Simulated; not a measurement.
# BaKAu4S4, r2SCAN: a self-consistent calculation at fixed positions

Program: an electronic-structure code (development build), plane waves with its own PAW datasets. The cell is a crystal's, with a point defect. It was generated, and needn't be a real material.

## Input

Lengths are in Å, energies in eV and positions fractional. Keys for the starting density, mixing and convergence are left out.

```yaml
crystal:
  lattice:
    - [0.002627, 6.583633, -0.108029]
    - [6.602119, 0.002627, 0.150148]
    - [3.152134, 3.401225, -6.49387]
  atoms:
    - { symbol: Ba, position: [0.337099, 0.598556, 0.765176] }
    - { symbol: K, position: [0.620367, 0.350061, 0.266348] }
    - { symbol: Au, position: [0.984781, 0.511214, 0.542313] }
    - { symbol: Au, position: [0.559779, 0.995606, 0.959955] }
    - { symbol: Au, position: [0.993062, 0.001099, 0.51959] }
    - { symbol: Au, position: [0.018955, 0.020185, 0.004578] }
    - { symbol: S, position: [0.094004, 0.37404, 0.230976] }
    - { symbol: S, position: [0.366734, 0.101648, 0.755579] }
    - { symbol: S, position: [0.897211, 0.654586, 0.770172] }
    - { symbol: S, position: [0.601315, 0.876786, 0.267378] }
kpoints:
  mp_grid: { grid: [3, 3, 3], shift: [0.5, 0.5, 0.5] }
magnetization:
  spin_polarized: false
scf:
  occupations: { method: cold, width: 0.2201 }
  lower_state_search: "off"
hamiltonian:
  pseudopotentials: { kind: paw }
  xc: r2scan
total_charge: -2
basis:
  ecutwfc: 500
```

## Result

- Free energy: -63774.8284 eV per cell, -6377.4828 eV per atom (its zero depends on the PAW datasets)
- Energy extrapolated to zero smearing: -63774.8198 eV per cell
- Valence electrons: 121
- k-points at the start of the run: 14
- Spin: not polarised

Electrons near each atom are the smooth valence density's integral over a sphere (radii in Å: Ba 1.40, K 1.40, Au 1.40, S 1.32). The spheres may overlap, only waves up to 11 Å⁻¹ are summed, and the values aren't ionic charges.

| Atom | Electrons |
|---|---|
| Ba 1 | 7.41 |
| K 2 | 7.87 |
| Au 3 | 17.94 |
| Au 4 | 17.90 |
| Au 5 | 17.95 |
| Au 6 | 18.04 |
| S 7 | 5.33 |
| S 8 | 5.64 |
| S 9 | 5.70 |
| S 10 | 5.39 |

Long-wave Fourier components of the smooth valence density, as its integral over the cell times exp(-iG·r), in electrons:

| h k l | d, Å | Re | Im |
|---|---|---|---|
| 0 0 1 | 6.507 | 1.01 | 10.2 |
| 0 1 0 | 5.996 | 24.3 | -1.40 |
| 1 0 1 | 5.952 | -19.5 | 4.39 |
| 1 0 0 | 5.796 | 25.8 | 4.87 |
| 0 1 1 | 5.778 | 19.2 | -0.98 |
| 1 1 1 | 4.664 | -4.89 | -5.67 |
| 1 -1 0 | 4.655 | -1.67 | 3.71 |
| 1 -1 1 | 3.890 | 3.84 | 3.52 |
| 1 1 0 | 3.807 | -3.49 | 3.72 |
| 1 1 2 | 3.775 | 3.66 | -3.57 |
| 0 1 -1 | 3.703 | 34.2 | -3.39 |
| 1 -1 -1 | 3.690 | -1.57 | 11.3 |
| 1 0 2 | 3.678 | 30.2 | -14.5 |
| 1 0 -1 | 3.568 | -30.4 | -3.65 |

This state isn't known to be the ground state.
